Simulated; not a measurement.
# AgMgAs, PBE: a self-consistent calculation at fixed positions

Program: an electronic-structure code (development build), plane waves with its own PAW datasets. The cell is strained, with displaced atoms. It was generated, and needn't be a real material.

## Input

Lengths are in Å, energies in eV and positions fractional. Keys for the starting density, mixing and convergence are left out.

```yaml
crystal:
  lattice:
    - [0.006261, 3.204133, 3.224669]
    - [3.209957, 0.000646, 3.230284]
    - [3.224404, 3.224195, -0.013801]
  atoms:
    - { symbol: Ag, position: [0.234127, 0.231217, 0.316926] }
    - { symbol: Mg, position: [0.010921, 0.983075, 0.011868] }
    - { symbol: As, position: [0.511658, 0.50445, 0.544354] }
kpoints:
  mp_grid: { grid: [5, 5, 5], shift: [0.5, 0.5, 0.5] }
magnetization:
  spin_polarized: false
scf:
  occupations: { method: fermi_dirac }
  lower_state_search: "off"
hamiltonian:
  pseudopotentials: { kind: paw }
  xc: pbe
basis:
  ecutwfc: 420
```

## Result

- Free energy: -14371.0272 eV per cell, -4790.3424 eV per atom (its zero depends on the PAW datasets)
- Energy extrapolated to zero smearing: -14371.0191 eV per cell
- Valence electrons: 44
- k-points at the start of the run: 63
- Spin: not polarised

Electrons near each atom are the smooth valence density's integral over a sphere (radii in Å: Ag 1.40, Mg 1.40, As 1.40). The spheres may overlap, only waves up to 11 Å⁻¹ are summed, and the values aren't ionic charges.

| Atom | Electrons |
|---|---|
| Ag 1 | 18.16 |
| Mg 2 | 8.81 |
| As 3 | 13.91 |

Long-wave Fourier components of the smooth valence density, as the integral over the cell of the density times exp(-iG·r), in electrons:

| h k l | d, Å | Re | Im |
|---|---|---|---|
| 0 0 1 | 3.738 | -9.22 | -10.6 |
| 1 1 1 | 3.716 | 0.01 | 18.0 |
| 0 1 0 | 3.715 | -2.07 | -13.1 |
| 1 0 0 | 3.707 | -2.26 | -14.0 |
| 1 1 0 | 3.234 | 4.76 | -3.66 |
| 0 1 1 | 3.214 | 4.60 | 1.03 |
| 1 0 1 | 3.214 | 4.46 | -0.46 |
| 0 1 -1 | 2.287 | 22.3 | 8.16 |
| 1 0 -1 | 2.283 | 22.6 | 6.56 |
| 1 1 2 | 2.280 | 20.5 | -11.3 |
| 1 2 1 | 2.277 | 23.3 | -3.56 |
| 2 1 1 | 2.273 | 23.1 | -5.15 |
| 1 -1 0 | 2.265 | 23.8 | -1.62 |
| 1 1 -1 | 1.954 | 3.61 | -7.04 |

This state isn't known to be the ground state.
